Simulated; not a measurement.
# S16Cu2Fe2Cr8, a composed functional: a self-consistent calculation at fixed positions

Program: an electronic-structure code (development build), plane waves with its own PAW datasets. The cell is strained, with displaced atoms. It was generated, and needn't be a real material.

## Input

Lengths are in Å, energies in eV and positions fractional. Keys for the starting density, mixing and convergence are left out.

```yaml
crystal:
  lattice:
    - [-9.74307, 4.832642, 4.875342]
    - [4.840769, 0.03691, 4.7769]
    - [4.96756, 5.114575, -0.089882]
  atoms:
    - { symbol: S, position: [0.302411, 0.911759, 0.93103] }
    - { symbol: S, position: [0.814786, 0.417303, 0.420414] }
    - { symbol: S, position: [0.08724, 0.67776, 0.69199] }
    - { symbol: S, position: [0.582144, 0.192978, 0.186887] }
    - { symbol: S, position: [0.306045, 0.915169, 0.461508] }
    - { symbol: S, position: [0.814169, 0.433237, 0.963465] }
    - { symbol: S, position: [0.298689, 0.467162, 0.907085] }
    - { symbol: S, position: [0.795782, 0.955597, 0.399537] }
    - { symbol: S, position: [0.058367, 0.170925, 0.202094] }
    - { symbol: S, position: [0.565347, 0.701367, 0.692644] }
    - { symbol: S, position: [0.30762, 0.433778, 0.442598] }
    - { symbol: S, position: [0.809819, 0.92939, 0.952143] }
    - { symbol: S, position: [0.071719, 0.195927, 0.664324] }
    - { symbol: S, position: [0.560645, 0.674779, 0.188579] }
    - { symbol: S, position: [0.074022, 0.68165, 0.202179] }
    - { symbol: S, position: [0.567638, 0.140134, 0.706796] }
    - { symbol: Cu, position: [0.364558, 0.133615, 0.128155] }
    - { symbol: Cu, position: [0.871048, 0.611904, 0.619291] }
    - { symbol: Fe, position: [0.015063, 0.999394, 0.996847] }
    - { symbol: Fe, position: [0.491662, 0.51594, 0.497553] }
    - { symbol: Cr, position: [0.190493, 0.586746, 0.53971] }
    - { symbol: Cr, position: [0.685741, 0.064363, 0.062694] }
    - { symbol: Cr, position: [0.435823, 0.839934, 0.809309] }
    - { symbol: Cr, position: [0.92943, 0.303756, 0.314305] }
    - { symbol: Cr, position: [0.183841, 0.544569, 0.076725] }
    - { symbol: Cr, position: [0.68546, 0.079745, 0.555089] }
    - { symbol: Cr, position: [0.178087, 0.049157, 0.571206] }
    - { symbol: Cr, position: [0.68887, 0.578696, 0.054013] }
kpoints:
  mp_grid: { grid: [2, 3, 3], shift: [0.0, 0.5, 0.0] }
magnetization:
  spin_polarized: false
scf:
  occupations: { method: cold, width: 0.2838 }
  lower_state_search: "off"
hamiltonian:
  pseudopotentials: { kind: paw }
  xc: { exchange: rpw86, correlation: pbe }
total_charge: -1
basis:
  ecutwfc: 420
```

## Result

- Free energy: -64185.1857 eV per cell, -2292.3281 eV per atom (its zero depends on the PAW datasets)
- Energy extrapolated to zero smearing: -64185.1689 eV per cell
- Valence electrons: 279
- k-points at the start of the run: 10
- Spin: not polarised

Electrons near each atom are the smooth valence density's integral over a sphere (radii in Å: S 1.32, Cu 1.40, Fe 1.40, Cr 1.40). The spheres may overlap, only waves up to 11 Å⁻¹ are summed, and the values aren't ionic charges.

| Atom | Electrons |
|---|---|
| S 1 | 5.50 |
| S 2 | 5.62 |
| S 3 | 5.56 |
| S 4 | 5.50 |
| S 5 | 5.58 |
| S 6 | 5.48 |
| S 7 | 5.49 |
| S 8 | 5.52 |
| S 9 | 5.52 |
| S 10 | 5.51 |
| S 11 | 5.60 |
| S 12 | 5.46 |
| S 13 | 5.55 |
| S 14 | 5.45 |
| S 15 | 5.61 |
| S 16 | 5.65 |
| Cu 17 | 18.64 |
| Cu 18 | 18.63 |
| Fe 19 | 16.07 |
| Fe 20 | 16.08 |
| Cr 21 | 13.95 |
| Cr 22 | 13.69 |
| Cr 23 | 13.70 |
| Cr 24 | 13.62 |
| Cr 25 | 13.52 |
| Cr 26 | 13.62 |
| Cr 27 | 13.65 |
| Cr 28 | 13.56 |

Long-wave Fourier components of the smooth valence density, as its integral over the cell times exp(-iG·r), in electrons:

| h k l | d, Å | Re | Im |
|---|---|---|---|
| 1 0 0 | 11.235 | 1.26 | -2.78 |
| 0 0 1 | 6.123 | -2.04 | -3.67 |
| 1 -1 -1 | 5.910 | 2.57 | 0.56 |
| 0 1 0 | 5.825 | 2.00 | 1.39 |
| 1 0 -1 | 5.803 | -8.78 | 4.96 |
| 0 1 1 | 5.662 | -6.68 | 2.62 |
| 2 0 0 | 5.617 | -14.2 | -6.10 |
| 1 -1 0 | 5.608 | -12.2 | 2.95 |
| 1 0 1 | 5.032 | -3.34 | -1.59 |
| 2 -1 -1 | 4.885 | -4.02 | -2.70 |
| 1 1 0 | 4.823 | -2.43 | -3.73 |
| 2 0 -1 | 4.538 | -2.19 | -6.43 |
| 1 1 1 | 4.489 | -1.35 | -1.75 |
| 2 -1 0 | 4.474 | -1.04 | -7.29 |

This state isn't known to be the ground state.
